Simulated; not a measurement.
# Bi2O9SrTa2, r2SCAN: a self-consistent calculation at fixed positions

Program: an electronic-structure code (development build), plane waves with its own PAW datasets. The cell is strained, with displaced atoms. It was generated, and needn't be a real material.

## Input

Lengths are in Å, energies in eV and positions fractional. Keys for the starting density, mixing and convergence are left out.

```yaml
crystal:
  lattice:
    - [-1.96282142, 1.98755237, 12.64214706]
    - [1.98743284, -1.97100272, 12.64340625]
    - [2.02142899, 2.0296103, -12.63956213]
  atoms:
    - { symbol: Bi, position: [0.20014649, 0.20297469, 0.00125225] }
    - { symbol: Bi, position: [0.79599155, 0.80162362, 0.99742676] }
    - { symbol: O, position: [0.50333594, 0.49658078, 5.284e-05] }
    - { symbol: O, position: [0.34796791, 0.35066508, 0.00366481] }
    - { symbol: O, position: [0.65521488, 0.65148209, 0.00310892] }
    - { symbol: Sr, position: [0.00292456, 0.9959803, 0.9984956] }
    - { symbol: O, position: [0.74881012, 0.25230536, 0.5017333] }
    - { symbol: O, position: [0.24833051, 0.74680299, 0.49513909] }
    - { symbol: O, position: [0.57767959, 0.07313087, 0.49932055] }
    - { symbol: O, position: [0.07754243, 0.57848415, 0.50400032] }
    - { symbol: O, position: [0.42527333, 0.92111566, 0.49852596] }
    - { symbol: O, position: [0.93259839, 0.42687357, 0.51027529] }
    - { symbol: Ta, position: [0.41150828, 0.41732219, 0.00122073] }
    - { symbol: Ta, position: [0.58742923, 0.58185533, 0.99648993] }
kpoints:
  mp_grid: { grid: [5, 5, 6], shift: [0.0, 0.0, 0.0] }
magnetization:
  spin_polarized: false
scf:
  occupations: { method: cold, width: 0.0181 }
  lower_state_search: "off"
hamiltonian:
  pseudopotentials: { kind: paw }
  xc: r2scan
basis:
  ecutwfc: 500
```

## Result

- Free energy: -53393.1381 eV per cell, -3813.7956 eV per atom (its zero depends on the PAW datasets)
- Energy extrapolated to zero smearing: -53393.1381 eV per cell
- Valence electrons: 120
- k-points at the start of the run: 76
- Spin: not polarised

Electrons near each atom are the smooth valence density's integral over a sphere (radii in Å: Bi 1.40, O 0.95, Sr 1.40, Ta 1.40). The spheres may overlap, only waves up to 11 Å⁻¹ are summed, and the values aren't ionic charges.

| Atom | Electrons |
|---|---|
| Bi 1 | 12.44 |
| Bi 2 | 12.42 |
| O 3 | 5.73 |
| O 4 | 5.91 |
| O 5 | 5.94 |
| Sr 6 | 8.00 |
| O 7 | 5.64 |
| O 8 | 5.64 |
| O 9 | 5.79 |
| O 10 | 5.79 |
| O 11 | 5.79 |
| O 12 | 5.79 |
| Ta 13 | 12.31 |
| Ta 14 | 12.39 |

Long-wave Fourier components of the smooth valence density, as the integral over the cell of the density times exp(-iG·r), in electrons:

| h k l | d, Å | Re | Im |
|---|---|---|---|
| 1 1 -1 | 12.643 | 1.86 | 0.06 |
| 2 2 -2 | 6.321 | 4.65 | -0.13 |
| 3 3 -3 | 4.214 | -21.3 | 0.03 |
| 1 0 0 | 3.967 | -13.2 | -0.14 |
| 0 1 -1 | 3.965 | -13.4 | 0.00 |
| 0 1 0 | 3.959 | -13.8 | 0.29 |
| 1 0 -1 | 3.957 | -12.8 | -0.30 |
| 2 1 -1 | 3.627 | -3.11 | -0.20 |
| 1 2 -2 | 3.624 | -4.11 | 0.53 |
| 1 2 -1 | 3.622 | -3.97 | 0.36 |
| 2 1 -2 | 3.617 | -3.51 | 0.03 |
| 4 4 -4 | 3.161 | -11.8 | 0.50 |
| 3 2 -2 | 3.147 | 28.2 | 0.21 |
| 2 3 -2 | 3.144 | 27.8 | -0.78 |

This state isn't known to be the ground state.
